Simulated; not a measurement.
# H8Ir2Mg4, r2SCAN: a self-consistent calculation at fixed positions

Program: an electronic-structure code (development build), plane waves with its own PAW datasets. The cell is a known structure type with other elements put in, at an estimated volume. It was generated, and needn't be a real material.

## Input

Lengths are in Å, energies in eV and positions fractional. Keys for the starting density, mixing and convergence are left out.

```yaml
crystal:
  lattice:
    - [3.501931, 4.204728, 0.0]
    - [3.501931, -4.204728, 0.0]
    - [0.0, 0.0, -4.822628]
  atoms:
    - { symbol: H, position: [0.277, 0.723, 0.515] }
    - { symbol: H, position: [0.723, 0.277, 0.015] }
    - { symbol: H, position: [0.723, 0.277, 0.485] }
    - { symbol: H, position: [0.277, 0.723, 0.985] }
    - { symbol: Ir, position: [0.135, 0.865, 0.75] }
    - { symbol: Ir, position: [0.865, 0.135, 0.25] }
    - { symbol: H, position: [0.8779, 0.6541, 0.75] }
    - { symbol: H, position: [0.1221, 0.3459, 0.25] }
    - { symbol: H, position: [0.6541, 0.8779, 0.25] }
    - { symbol: H, position: [0.3459, 0.1221, 0.75] }
    - { symbol: Mg, position: [0.649, 0.931, 0.75] }
    - { symbol: Mg, position: [0.351, 0.069, 0.25] }
    - { symbol: Mg, position: [0.931, 0.649, 0.25] }
    - { symbol: Mg, position: [0.069, 0.351, 0.75] }
kpoints:
  mp_grid: { grid: [4, 4, 4], shift: [0.5, 0.5, 0.0] }
magnetization:
  spin_polarized: false
scf:
  occupations: { method: fermi_dirac }
  lower_state_search: "off"
hamiltonian:
  pseudopotentials: { kind: paw }
  xc: r2scan
basis:
  ecutwfc: 500
```

## Result

- Free energy: -31735.0399 eV per cell, -2266.7886 eV per atom (its zero depends on the PAW datasets)
- Energy extrapolated to zero smearing: -31734.9911 eV per cell
- Valence electrons: 82
- k-points at the start of the run: 18
- Spin: not polarised

Electrons near each atom are the smooth valence density's integral over a sphere (radii in Å: H 0.66, Ir 1.40, Mg 1.40). The spheres may overlap, only waves up to 11 Å⁻¹ are summed, and the values aren't ionic charges.

| Atom | Electrons |
|---|---|
| H 1 | 0.72 |
| H 2 | 0.72 |
| H 3 | 0.72 |
| H 4 | 0.72 |
| Ir 5 | 16.57 |
| Ir 6 | 16.57 |
| H 7 | 0.74 |
| H 8 | 0.74 |
| H 9 | 0.74 |
| H 10 | 0.74 |
| Mg 11 | 9.05 |
| Mg 12 | 9.05 |
| Mg 13 | 9.05 |
| Mg 14 | 9.05 |

Long-wave Fourier components of the smooth valence density, as its integral over the cell times exp(-iG·r), in electrons:

| h k l | d, Å | Re | Im |
|---|---|---|---|
| 0 1 0 | 5.382 | 24.2 | 0.00 |
| 1 0 0 | 5.382 | 24.2 | 0.00 |
| 1 -1 0 | 4.205 | -12.2 | 0.00 |
| 0 1 1 | 3.592 | -12.0 | 0.00 |
| 0 1 -1 | 3.592 | 12.0 | 0.00 |
| 1 0 1 | 3.592 | 12.0 | 0.00 |
| 1 0 -1 | 3.592 | -12.0 | 0.00 |
| 1 1 0 | 3.502 | -3.26 | 0.00 |
| 1 -1 1 | 3.169 | -4.81 | 0.00 |
| 1 -1 -1 | 3.169 | 4.81 | 0.00 |
| 0 2 0 | 2.691 | -0.22 | 0.00 |
| 2 0 0 | 2.691 | -0.22 | 0.00 |
| 1 -2 0 | 2.603 | -18.9 | 0.00 |
| 2 -1 0 | 2.603 | -18.9 | 0.00 |

This state isn't known to be the ground state.
